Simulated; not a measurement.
# La6Sb2O6, PBE: a self-consistent calculation at fixed positions

Program: an electronic-structure code (development build), plane waves with its own PAW datasets. The cell matches entry 4102587 of the Crystallography Open Database, at 0.991 times its volume per atom.

## Input

Lengths are in Å, energies in eV and positions fractional. Keys for the starting density, mixing and convergence are left out.

```yaml
crystal:
  lattice:
    - [0.0, 4.092481, 0.0]
    - [6.906872, -2.046241, 0.0]
    - [-1.025832, 2.046241, -10.809035]
  atoms:
    - { symbol: La, position: [0.61891, 0.79292, 0.5551] }
    - { symbol: La, position: [0.38109, 0.20708, 0.4449] }
    - { symbol: La, position: [0.62741, 0.35633, 0.10151] }
    - { symbol: La, position: [0.37259, 0.64367, 0.89849] }
    - { symbol: La, position: [0.15413, 0.10214, 0.79388] }
    - { symbol: La, position: [0.84587, 0.89786, 0.20612] }
    - { symbol: Sb, position: [0.12196, 0.56169, 0.31777] }
    - { symbol: Sb, position: [0.87804, 0.43831, 0.68223] }
    - { symbol: O, position: [0.1891, 0.9672, 0.589] }
    - { symbol: O, position: [0.8109, 0.0328, 0.411] }
    - { symbol: O, position: [0.4367, 0.0751, 0.2017] }
    - { symbol: O, position: [0.5633, 0.9249, 0.7983] }
    - { symbol: O, position: [0.1614, 0.3105, 0.9877] }
    - { symbol: O, position: [0.8386, 0.6895, 0.0123] }
kpoints:
  mp_grid: { grid: [5, 3, 2], shift: [0.0, 0.0, 0.5] }
magnetization:
  spin_polarized: false
scf:
  occupations: { method: fermi_dirac }
  lower_state_search: "off"
hamiltonian:
  pseudopotentials: { kind: paw }
  xc: pbe
basis:
  ecutwfc: 420
```

## Result

- Free energy: -53898.7844 eV per cell, -3849.9132 eV per atom (its zero depends on the PAW datasets)
- Energy extrapolated to zero smearing: -53898.7785 eV per cell
- Valence electrons: 132
- k-points at the start of the run: 15
- Spin: not polarised

Electrons near each atom are the smooth valence density's integral over a sphere (radii in Å: La 1.40, Sb 1.40, O 0.95). The spheres may overlap, only waves up to 11 Å⁻¹ are summed, and the values aren't ionic charges.

| Atom | Electrons |
|---|---|
| La 1 | 8.23 |
| La 2 | 8.23 |
| La 3 | 8.29 |
| La 4 | 8.29 |
| La 5 | 8.30 |
| La 6 | 8.30 |
| Sb 7 | 13.24 |
| Sb 8 | 13.24 |
| O 9 | 5.71 |
| O 10 | 5.71 |
| O 11 | 5.67 |
| O 12 | 5.67 |
| O 13 | 5.66 |
| O 14 | 5.66 |

Long-wave Fourier components of the smooth valence density, as its integral over the cell times exp(-iG·r), in electrons:

| h k l | d, Å | Re | Im |
|---|---|---|---|
| 0 0 1 | 10.809 | -3.95 | 0.00 |
| 0 1 -1 | 6.067 | -9.57 | 0.00 |
| 0 1 1 | 5.568 | -9.10 | 0.00 |
| 0 0 2 | 5.404 | -6.88 | 0.00 |
| 0 1 -2 | 4.459 | 1.86 | 0.00 |
| 0 1 2 | 4.066 | -4.95 | 0.00 |
| 1 0 0 | 3.878 | 5.50 | 0.00 |
| 1 -1 1 | 3.878 | 5.50 | 0.00 |
| 1 0 1 | 3.841 | -4.20 | 0.00 |
| 1 -1 0 | 3.841 | -4.20 | 0.00 |
| 0 0 3 | 3.603 | 5.87 | 0.00 |
| 1 0 -1 | 3.485 | -2.99 | 0.00 |
| 1 -1 2 | 3.485 | -2.99 | 0.00 |
| 0 2 0 | 3.438 | 13.8 | 0.00 |

This state isn't known to be the ground state.
